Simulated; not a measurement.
# Ta2O9CaBa3, RPBE: a self-consistent calculation at fixed positions

Program: an electronic-structure code (development build), plane waves with its own PAW datasets. The cell is a known structure type with other elements put in, at an estimated volume, with no exact symmetry. It was generated, and needn't be a real material.

## Input

Lengths are in Å, energies in eV and positions fractional. Keys for the starting density, mixing and convergence are left out.

```yaml
crystal:
  lattice:
    - [2.90376536, 5.03669811, -0.01678633]
    - [-2.90844847, 5.03940206, -0.00425465]
    - [-0.01573318, -0.01525165, 7.27504997]
  atoms:
    - { symbol: Ta, position: [0.359642, 0.33374, 0.160447] }
    - { symbol: Ta, position: [0.669313, 0.681835, 0.838536] }
    - { symbol: O, position: [0.116873, 0.701962, 0.327587] }
    - { symbol: O, position: [0.139371, 0.193078, 0.311878] }
    - { symbol: O, position: [0.662913, 0.152465, 0.316091] }
    - { symbol: O, position: [0.864146, 0.347787, 0.669437] }
    - { symbol: O, position: [0.329197, 0.862857, 0.662282] }
    - { symbol: O, position: [0.862806, 0.819716, 0.686967] }
    - { symbol: Ca, position: [0.016189, 0.003521, 0.514478] }
    - { symbol: Ba, position: [0.976191, 0.005236, 0.983733] }
    - { symbol: O, position: [0.490238, 0.52743, 0.026405] }
    - { symbol: O, position: [0.002623, 0.521306, 0.005461] }
    - { symbol: O, position: [0.516523, 0.006811, 0.002853] }
    - { symbol: Ba, position: [0.378266, 0.309636, 0.661552] }
    - { symbol: Ba, position: [0.670993, 0.656221, 0.328032] }
kpoints:
  mp_grid: { grid: [4, 4, 3], shift: [0.0, 0.5, 0.0] }
magnetization:
  spin_polarized: false
scf:
  occupations: { method: methfessel_paxton, width: 0.0465 }
  lower_state_search: "off"
hamiltonian:
  pseudopotentials: { kind: paw }
  xc: rpbe
basis:
  ecutwfc: 420
```

## Result

- Free energy: -44728.9386 eV per cell, -2981.9292 eV per atom (its zero depends on the PAW datasets)
- Energy extrapolated to zero smearing: -44728.9386 eV per cell
- Valence electrons: 120
- k-points at the start of the run: 24
- Spin: not polarised

Electrons near each atom are the smooth valence density's integral over a sphere (radii in Å: Ta 1.40, O 0.95, Ca 1.40, Ba 1.40). The spheres may overlap, only waves up to 11 Å⁻¹ are summed, and the values aren't ionic charges.

| Atom | Electrons |
|---|---|
| Ta 1 | 11.73 |
| Ta 2 | 11.42 |
| O 3 | 5.65 |
| O 4 | 5.66 |
| O 5 | 5.74 |
| O 6 | 5.70 |
| O 7 | 5.73 |
| O 8 | 5.73 |
| Ca 9 | 9.57 |
| Ba 10 | 7.45 |
| O 11 | 5.80 |
| O 12 | 5.73 |
| O 13 | 5.80 |
| Ba 14 | 7.40 |
| Ba 15 | 7.42 |

Long-wave Fourier components of the smooth valence density, as its integral over the cell times exp(-iG·r), in electrons:

| h k l | d, Å | Re | Im |
|---|---|---|---|
| 0 0 1 | 7.275 | 4.81 | -0.44 |
| 1 1 0 | 5.038 | -2.97 | 2.09 |
| 0 1 0 | 5.037 | 0.41 | 1.16 |
| 1 0 0 | 5.033 | -0.15 | 2.72 |
| 1 0 -1 | 4.150 | -1.64 | 0.26 |
| 1 1 -1 | 4.150 | -23.3 | 5.03 |
| 0 1 1 | 4.144 | -23.3 | 4.43 |
| 0 1 -1 | 4.138 | 1.69 | -1.61 |
| 1 1 1 | 4.134 | 2.19 | 2.09 |
| 1 0 1 | 4.128 | -23.0 | 4.15 |
| 0 0 2 | 3.638 | -4.14 | -3.61 |
| 1 0 -2 | 2.956 | 14.9 | -4.85 |
| 1 1 -2 | 2.955 | 1.00 | 2.23 |
| 0 1 2 | 2.951 | -4.53 | 2.61 |

This state isn't known to be the ground state.
